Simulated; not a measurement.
# In4Sr2Se8, PBEsol: a self-consistent calculation at fixed positions

Program: an electronic-structure code (development build), plane waves with its own PAW datasets. The cell is a known structure type with other elements put in, at an estimated volume. It was generated, and needn't be a real material.

## Input

Lengths are in Å, energies in eV and positions fractional. Keys for the starting density, mixing and convergence are left out.

```yaml
crystal:
  lattice:
    - [3.182557, 5.487313, 0.0]
    - [3.182557, -5.487313, 0.0]
    - [0.0, 0.0, -10.986903]
  atoms:
    - { symbol: In, position: [0.2319, 0.7633, 0.0] }
    - { symbol: In, position: [0.7681, 0.2367, 0.0] }
    - { symbol: In, position: [0.7633, 0.2319, 0.5] }
    - { symbol: In, position: [0.2367, 0.7681, 0.5] }
    - { symbol: Sr, position: [0.5, 0.5, 0.75] }
    - { symbol: Sr, position: [0.5, 0.5, 0.25] }
    - { symbol: Se, position: [0.6577, 0.7945, 0.0] }
    - { symbol: Se, position: [0.3423, 0.2055, 0.0] }
    - { symbol: Se, position: [0.7945, 0.6577, 0.5] }
    - { symbol: Se, position: [0.2055, 0.3423, 0.5] }
    - { symbol: Se, position: [0.5, 0.0, 0.6836] }
    - { symbol: Se, position: [0.0, 0.5, 0.8164] }
    - { symbol: Se, position: [0.5, 0.0, 0.3164] }
    - { symbol: Se, position: [0.0, 0.5, 0.1836] }
kpoints:
  mp_grid: { grid: [3, 3, 2], shift: [0.0, 0.0, 0.5] }
magnetization:
  spin_polarized: false
scf:
  occupations: { method: gaussian, width: 0.0215 }
  lower_state_search: "off"
hamiltonian:
  pseudopotentials: { kind: paw }
  xc: pbesol
basis:
  ecutwfc: 420
```

## Result

- Free energy: -72493.0861 eV per cell, -5178.0776 eV per atom (its zero depends on the PAW datasets)
- Energy extrapolated to zero smearing: -72493.0861 eV per cell
- Valence electrons: 200
- k-points at the start of the run: 4
- Spin: not polarised

Electrons near each atom are the smooth valence density's integral over a sphere (radii in Å: In 1.40, Sr 1.40, Se 1.40). The spheres may overlap, only waves up to 11 Å⁻¹ are summed, and the values aren't ionic charges.

| Atom | Electrons |
|---|---|
| In 1 | 11.62 |
| In 2 | 11.62 |
| In 3 | 11.62 |
| In 4 | 11.62 |
| Sr 5 | 8.02 |
| Sr 6 | 8.02 |
| Se 7 | 15.08 |
| Se 8 | 15.08 |
| Se 9 | 15.08 |
| Se 10 | 15.08 |
| Se 11 | 15.05 |
| Se 12 | 15.05 |
| Se 13 | 15.05 |
| Se 14 | 15.05 |

Long-wave Fourier components of the smooth valence density, as its integral over the cell times exp(-iG·r), in electrons:

| h k l | d, Å | Re | Im |
|---|---|---|---|
| 0 1 0 | 5.506 | -18.4 | 0.00 |
| 1 0 0 | 5.506 | -18.4 | 0.00 |
| 0 0 2 | 5.494 | 46.3 | 0.00 |
| 1 -1 0 | 5.487 | -46.5 | 0.00 |
| 0 1 1 | 4.923 | -0.25 | 0.00 |
| 0 1 -1 | 4.923 | -0.25 | 0.00 |
| 1 0 1 | 4.923 | 0.25 | 0.00 |
| 1 0 -1 | 4.923 | 0.25 | 0.00 |
| 0 1 2 | 3.889 | 8.61 | 0.00 |
| 0 1 -2 | 3.889 | 8.61 | 0.00 |
| 1 0 2 | 3.889 | 8.61 | 0.00 |
| 1 0 -2 | 3.889 | 8.61 | 0.00 |
| 1 -1 2 | 3.882 | 19.0 | 0.00 |
| 1 -1 -2 | 3.882 | 19.0 | 0.00 |

This state isn't known to be the ground state.
